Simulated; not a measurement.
# NaBiCs2Cl6, a composed functional: a self-consistent calculation at fixed positions

Program: an electronic-structure code (development build), plane waves with its own PAW datasets. The cell matches entry 4002957 of the Crystallography Open Database, at 0.976 times its volume per atom.

## Input

Lengths are in Å, energies in eV and positions fractional. Keys for the starting density, mixing and convergence are left out.

```yaml
crystal:
  lattice:
    - [0.0, 5.377035, 5.377035]
    - [5.377035, 0.0, 5.377035]
    - [5.377035, 5.377035, 0.0]
  atoms:
    - { symbol: Na, position: [0.0, 0.0, 0.0] }
    - { symbol: Bi, position: [0.5, 0.5, 0.5] }
    - { symbol: Cs, position: [0.25, 0.25, 0.25] }
    - { symbol: Cs, position: [0.75, 0.75, 0.75] }
    - { symbol: Cl, position: [0.7477, 0.2523, 0.2523] }
    - { symbol: Cl, position: [0.2523, 0.7477, 0.2523] }
    - { symbol: Cl, position: [0.2523, 0.7477, 0.7477] }
    - { symbol: Cl, position: [0.7477, 0.2523, 0.7477] }
    - { symbol: Cl, position: [0.2523, 0.2523, 0.7477] }
    - { symbol: Cl, position: [0.7477, 0.7477, 0.2523] }
kpoints:
  mp_grid: { grid: [2, 2, 2], shift: [0, 0, 0] }
magnetization:
  spin_polarized: false
scf:
  occupations: { method: cold, width: 0.1805 }
hamiltonian:
  pseudopotentials: { kind: paw }
  xc: { exchange: pbe, correlation: pbe, exx: { coeff: 0.204 } }
basis:
  ecutwfc: 420
```

## Result

The hybrid ran on the mesh above. Its free energy and density were then corrected to a 3×3×3 mesh, by adding the change that a PBE run showed between the two meshes.

- Free energy: -31729.3799 eV per cell, -3172.9380 eV per atom (its zero depends on the PAW datasets)
- Valence electrons: 84
- k-points at the start of the run: 3
- Spin: not polarised

Electrons near each atom are the smooth valence density's integral over a sphere (radii in Å: Na 1.40, Bi 1.40, Cs 1.40, Cl 1.28). The spheres may overlap, only waves up to 11 Å⁻¹ are summed, and the values aren't ionic charges.

| Atom | Electrons |
|---|---|
| Na 1 | 8.31 |
| Bi 2 | 12.58 |
| Cs 3 | 6.68 |
| Cs 4 | 6.68 |
| Cl 5 | 6.24 |
| Cl 6 | 6.24 |
| Cl 7 | 6.24 |
| Cl 8 | 6.24 |
| Cl 9 | 6.24 |
| Cl 10 | 6.24 |

Long-wave Fourier components of the smooth valence density, as its integral over the cell times exp(-iG·r), in electrons:

| h k l | d, Å | Re | Im |
|---|---|---|---|
| 0 0 1 | 6.209 | -4.76 | 0.00 |
| 0 1 0 | 6.209 | -4.76 | 0.00 |
| 1 0 0 | 6.209 | -4.76 | 0.00 |
| 1 1 1 | 6.209 | -4.76 | 0.00 |
| 0 1 1 | 5.377 | 18.8 | 0.00 |
| 1 0 1 | 5.377 | 18.8 | 0.00 |
| 1 1 0 | 5.377 | 18.8 | 0.00 |
| 0 1 -1 | 3.802 | 16.2 | 0.00 |
| 1 0 -1 | 3.802 | 16.2 | 0.00 |
| 1 1 2 | 3.802 | 16.2 | 0.00 |
| 1 2 1 | 3.802 | 16.2 | 0.00 |
| 1 -1 0 | 3.802 | 16.2 | 0.00 |
| 2 1 1 | 3.802 | 16.2 | 0.00 |
| 0 1 2 | 3.243 | -1.46 | 0.00 |

This state isn't known to be the ground state.
